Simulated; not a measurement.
# TlCd4W3, a composed functional: a self-consistent calculation at fixed positions

Program: an electronic-structure code (development build), plane waves with its own PAW datasets. The cell is a slab in vacuum. It was generated, and needn't be a real material.

## Input

Lengths are in Å, energies in eV and positions fractional. Keys for the starting density, mixing and convergence are left out.

```yaml
crystal:
  lattice:
    - [4.271645, 0.0, 0.0]
    - [0.084868, -10.202587, 0.0]
    - [0.0, 0.0, 19.21493513]
  atoms:
    - { symbol: Tl, position: [0.001519, 0.496256, 0.44236423] }
    - { symbol: Cd, position: [0.508017, 0.164485, 0.45326122] }
    - { symbol: Cd, position: [0.038931, 0.176662, 0.55247257] }
    - { symbol: Cd, position: [0.554433, 0.840592, 0.44401963] }
    - { symbol: Cd, position: [0.046717, 0.848356, 0.55395408] }
    - { symbol: W, position: [0.525071, 0.306655, 0.55763577] }
    - { symbol: W, position: [0.546414, 0.710559, 0.55559114] }
    - { symbol: W, position: [0.012367, 0.007894, 0.4434273] }
kpoints:
  mp_grid: { grid: [4, 2, 1], shift: [0.5, 0.5, 0.0] }
magnetization:
  spin_polarized: false
scf:
  occupations: { method: fermi_dirac }
  lower_state_search: "off"
hamiltonian:
  pseudopotentials: { kind: paw }
  xc:
    exchange: { pbe: { weight: 1.0, kappa: 0.674, mu: 0.2127 } }
    correlation: pbe
efield:
  axis: 3
  dipole_correction: true
basis:
  ecutwfc: 420
```

## Result

- Free energy: -75502.1687 eV per cell, -9437.7711 eV per atom (its zero depends on the PAW datasets)
- Energy extrapolated to zero smearing: -75501.8815 eV per cell
- Valence electrons: 135
- k-points at the start of the run: 4
- Spin: not polarised

Electrons near each atom are the smooth valence density's integral over a sphere (radii in Å: Tl 1.40, Cd 1.40, W 1.40). The spheres may overlap, only waves up to 11 Å⁻¹ are summed, and the values aren't ionic charges.

| Atom | Electrons |
|---|---|
| Tl 1 | 11.12 |
| Cd 2 | 19.10 |
| Cd 3 | 19.14 |
| Cd 4 | 19.00 |
| Cd 5 | 19.07 |
| W 6 | 12.26 |
| W 7 | 12.18 |
| W 8 | 12.27 |

Long-wave Fourier components of the smooth valence density, as its integral over the cell times exp(-iG·r), in electrons:

| h k l | d, Å | Re | Im |
|---|---|---|---|
| 0 0 1 | 19.215 | -125 | 0.72 |
| 0 1 0 | 10.203 | 33.1 | -2.38 |
| 0 0 2 | 9.607 | 99.2 | -1.24 |
| 0 1 1 | 9.011 | -30.2 | -0.36 |
| 0 1 -1 | 9.011 | -31.9 | 5.39 |
| 0 1 2 | 6.994 | 24.0 | 2.26 |
| 0 1 -2 | 6.994 | 26.8 | -7.97 |
| 0 0 3 | 6.405 | -62.5 | 1.43 |
| 0 1 3 | 5.425 | -15.8 | -3.09 |
| 0 1 -3 | 5.425 | -18.6 | 9.61 |
| 0 2 0 | 5.101 | -28.3 | 4.38 |
| 0 2 1 | 4.931 | 25.7 | -17.5 |
| 0 2 -1 | 4.931 | 27.5 | 9.99 |
| 0 0 4 | 4.804 | 23.4 | -1.28 |

This state isn't known to be the ground state.
